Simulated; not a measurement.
# Na3O3GeFe2, r2SCAN: a self-consistent calculation at fixed positions

Program: an electronic-structure code (development build), plane waves with its own PAW datasets. The system is an isolated atom, molecule or cluster in a periodic box.

## Input

Lengths are in Å, energies in eV and positions fractional. Keys for the starting density, mixing and convergence are left out.

```yaml
crystal:
  lattice:
    - [11.425249, 0.0, 0.0]
    - [0.0, 11.704971, 0.0]
    - [0.0, 0.0, 12.641529]
  atoms:
    - { symbol: Na, position: [0.365806186, 0.561015191, 0.611353597] }
    - { symbol: Na, position: [0.356237884, 0.347724635, 0.492568923] }
    - { symbol: O, position: [0.615609294, 0.652275365, 0.440054456] }
    - { symbol: O, position: [0.603811831, 0.456573532, 0.321963148] }
    - { symbol: Ge, position: [0.490625814, 0.563739947, 0.393668295] }
    - { symbol: Fe, position: [0.62177989, 0.357391757, 0.460365384], spin: 4 }
    - { symbol: Fe, position: [0.643762116, 0.577784464, 0.583547133], spin: 4 }
    - { symbol: Na, position: [0.509660432, 0.365174795, 0.678036852] }
    - { symbol: O, position: [0.512437619, 0.472763936, 0.519512993] }
kpoints:
  mp_grid: { grid: [1, 1, 1], shift: [0.0, 0.0, 0.0] }
magnetization:
  spin_polarized: true
scf:
  occupations: { method: gaussian, width: 0.0111 }
hamiltonian:
  pseudopotentials: { kind: paw }
  xc: r2scan
basis:
  ecutwfc: 500
```

## Result

- Free energy: -19438.0396 eV per cell, -2159.7822 eV per atom (its zero depends on the PAW datasets)
- Energy extrapolated to zero smearing: -19438.0396 eV per cell
- Valence electrons: 91
- k-points at the start of the run: 1
- Spin: collinear
- Total spin moment of the cell: about -1.0 μB

Electrons near each atom are the smooth valence density's integral over a sphere (radii in Å: Na 1.40, O 0.95, Ge 1.40, Fe 1.40). The spheres may overlap, only waves up to 11 Å⁻¹ are summed, and the values aren't ionic charges. The spin moments are the program's own, from other spheres that don't overlap.

| Atom | Electrons | Spin moment, μB |
|---|---|---|
| Na 1 | 8.25 | -0.03 |
| Na 2 | 8.23 | -0.02 |
| O 3 | 5.61 | 0.23 |
| O 4 | 5.51 | -0.27 |
| Ge 5 | 13.36 | 0.00 |
| Fe 6 | 15.08 | -3.32 |
| Fe 7 | 15.01 | 3.36 |
| Na 8 | 8.24 | -0.03 |
| O 9 | 5.77 | -0.06 |

Long-wave Fourier components of the smooth valence density, as its integral over the cell times exp(-iG·r), in electrons:

| h k l | d, Å | Re | Im |
|---|---|---|---|
| 0 0 1 | 12.642 | -72.5 | 1.34 |
| 0 1 0 | 11.705 | -69.8 | -7.46 |
| 1 0 0 | 11.425 | -69.2 | 17.9 |
| 0 1 1 | 8.589 | 55.5 | 4.75 |
| 0 1 -1 | 8.589 | 54.2 | 6.53 |
| 1 0 1 | 8.476 | 58.4 | -14.0 |
| 1 0 -1 | 8.476 | 50.0 | -15.1 |
| 1 1 0 | 8.176 | 51.7 | -7.23 |
| 1 -1 0 | 8.176 | 55.6 | -19.3 |
| 1 1 1 | 6.865 | -45.4 | 2.78 |
| 1 1 -1 | 6.865 | -32.9 | 10.4 |
| 1 -1 1 | 6.865 | -44.1 | 15.9 |
| 1 -1 -1 | 6.865 | -44.1 | 12.9 |
| 0 0 2 | 6.321 | 33.3 | -0.03 |

A later search on this cell and these settings reached a state 3.3 meV per atom lower, so the state above isn't the ground state.
